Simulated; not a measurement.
# Zr3Rh2Sb4, r2SCAN: a self-consistent calculation at fixed positions

Program: an electronic-structure code (development build), plane waves with its own PAW datasets. The cell is a known structure type with other elements put in, then strained and with its atoms displaced. It was generated, and needn't be a real material.

## Input

Lengths are in Å, energies in eV and positions fractional. Keys for the starting density, mixing and convergence are left out.

```yaml
crystal:
  lattice:
    - [0.09609, 4.472523, 0.015821]
    - [7.551609, -2.060219, 0.147324]
    - [2.351809, 0.034227, -6.33063]
  atoms:
    - { symbol: Zr, position: [0.186749, 0.289009, 0.413877] }
    - { symbol: Zr, position: [0.870534, 0.728915, 0.575086] }
    - { symbol: Zr, position: [0.010949, 0.99584, 0.009419] }
    - { symbol: Rh, position: [0.320385, 0.668411, 0.973217] }
    - { symbol: Rh, position: [0.673008, 0.331923, 0.025927] }
    - { symbol: Sb, position: [0.196984, 0.417706, 0.801774] }
    - { symbol: Sb, position: [0.802575, 0.588819, 0.203446] }
    - { symbol: Sb, position: [0.526508, 0.00184, 0.67149] }
    - { symbol: Sb, position: [0.498704, 0.998866, 0.316391] }
kpoints:
  mp_grid: { grid: [4, 3, 3], shift: [0.5, 0.0, 0.5] }
magnetization:
  spin_polarized: false
scf:
  occupations: { method: fermi_dirac }
  lower_state_search: "off"
hamiltonian:
  pseudopotentials: { kind: paw }
  xc: r2scan
basis:
  ecutwfc: 500
```

## Result

- Free energy: -51415.1856 eV per cell, -5712.7984 eV per atom (its zero depends on the PAW datasets)
- Energy extrapolated to zero smearing: -51415.0861 eV per cell
- Valence electrons: 130
- k-points at the start of the run: 18
- Spin: not polarised

Electrons near each atom are the smooth valence density's integral over a sphere (radii in Å: Zr 1.40, Rh 1.40, Sb 1.40). The spheres may overlap, only waves up to 11 Å⁻¹ are summed, and the values aren't ionic charges.

| Atom | Electrons |
|---|---|
| Zr 1 | 9.75 |
| Zr 2 | 9.77 |
| Zr 3 | 9.81 |
| Rh 4 | 16.32 |
| Rh 5 | 16.31 |
| Sb 6 | 13.29 |
| Sb 7 | 13.29 |
| Sb 8 | 13.39 |
| Sb 9 | 13.43 |

Long-wave Fourier components of the smooth valence density, as its integral over the cell times exp(-iG·r), in electrons:

| h k l | d, Å | Re | Im |
|---|---|---|---|
| 0 1 0 | 7.173 | -5.16 | 0.92 |
| 0 0 1 | 6.377 | 19.2 | -1.69 |
| 0 1 1 | 5.808 | -20.2 | -0.84 |
| 1 0 0 | 4.321 | -10.3 | -0.62 |
| 1 -1 0 | 4.214 | -13.2 | -0.74 |
| 0 1 -1 | 4.138 | -17.7 | 0.27 |
| 1 0 1 | 3.744 | 15.5 | 0.14 |
| 1 -1 -1 | 3.694 | 14.1 | 1.38 |
| 0 2 1 | 3.687 | -10.9 | -0.66 |
| 0 2 0 | 3.586 | 11.2 | 1.41 |
| 1 0 -1 | 3.432 | -13.9 | -1.60 |
| 1 -1 1 | 3.362 | -23.3 | -1.47 |
| 0 1 2 | 3.352 | 5.77 | -2.49 |
| 1 1 0 | 3.339 | -15.7 | 4.94 |

This state isn't known to be the ground state.
